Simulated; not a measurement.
# S7KP2Br, a composed functional: a self-consistent calculation at fixed positions

Program: an electronic-structure code (development build), plane waves with its own PAW datasets. The cell is a known structure type with other elements put in, then strained and with its atoms displaced. It was generated, and needn't be a real material.

## Input

Lengths are in Å, energies in eV and positions fractional. Keys for the starting density, mixing and convergence are left out.

```yaml
crystal:
  lattice:
    - [4.313409, 4.946264, -0.008632]
    - [4.330716, -4.961456, 0.009983]
    - [0.964801, 0.009953, -6.182656]
  atoms:
    - { symbol: S, position: [0.724105, 0.622758, 0.320938] }
    - { symbol: S, position: [0.411739, 0.302064, 0.699417] }
    - { symbol: S, position: [0.897213, 0.528293, 0.814766] }
    - { symbol: S, position: [0.473749, 0.080656, 0.163347] }
    - { symbol: K, position: [0.922267, 0.097087, 0.490935] }
    - { symbol: P, position: [0.983224, 0.647788, 0.09264] }
    - { symbol: P, position: [0.369118, 0.027256, 0.914243] }
    - { symbol: Br, position: [0.506728, 0.51797, 0.012114] }
    - { symbol: S, position: [0.065668, 0.987204, 0.01441] }
    - { symbol: S, position: [0.16878, 0.523957, 0.252796] }
    - { symbol: S, position: [0.468957, 0.817927, 0.764606] }
kpoints:
  mp_grid: { grid: [3, 3, 3], shift: [0.5, 0.5, 0.5] }
magnetization:
  spin_polarized: false
scf:
  occupations: { method: cold, width: 0.205 }
  lower_state_search: "off"
hamiltonian:
  pseudopotentials: { kind: paw }
  xc: { exchange: pbe, correlation: pbe }
basis:
  ecutwfc: 420
```

## Result

- Free energy: -12145.7446 eV per cell, -1104.1586 eV per atom (its zero depends on the PAW datasets)
- Energy extrapolated to zero smearing: -12145.7353 eV per cell
- Valence electrons: 68
- k-points at the start of the run: 14
- Spin: not polarised

Electrons near each atom are the smooth valence density's integral over a sphere (radii in Å: S 1.32, K 1.40, P 1.39, Br 1.40). The spheres may overlap, only waves up to 11 Å⁻¹ are summed, and the values aren't ionic charges.

| Atom | Electrons |
|---|---|
| S 1 | 5.31 |
| S 2 | 5.29 |
| S 3 | 5.30 |
| S 4 | 5.70 |
| K 5 | 7.80 |
| P 6 | 5.63 |
| P 7 | 6.36 |
| Br 8 | 6.03 |
| S 9 | 5.58 |
| S 10 | 5.58 |
| S 11 | 5.60 |

Long-wave Fourier components of the smooth valence density, as its integral over the cell times exp(-iG·r), in electrons:

| h k l | d, Å | Re | Im |
|---|---|---|---|
| 0 1 0 | 6.482 | -1.44 | 1.60 |
| 1 0 0 | 6.456 | -1.66 | -1.48 |
| 0 0 1 | 6.183 | 10.7 | -0.91 |
| 1 -1 0 | 4.954 | 3.45 | -5.64 |
| 1 0 1 | 4.757 | -4.39 | -12.3 |
| 0 1 1 | 4.754 | -0.20 | 8.46 |
| 1 1 0 | 4.271 | -2.81 | -2.36 |
| 0 1 -1 | 4.238 | -4.59 | 3.05 |
| 1 0 -1 | 4.222 | -6.90 | -1.33 |
| 1 -1 1 | 3.873 | -2.01 | -11.2 |
| 1 -1 -1 | 3.859 | -3.41 | -10.4 |
| 1 1 1 | 3.798 | 0.91 | -0.59 |
| 1 1 -1 | 3.285 | -7.47 | -1.25 |
| 0 2 0 | 3.241 | 11.9 | -10.9 |

This state isn't known to be the ground state.
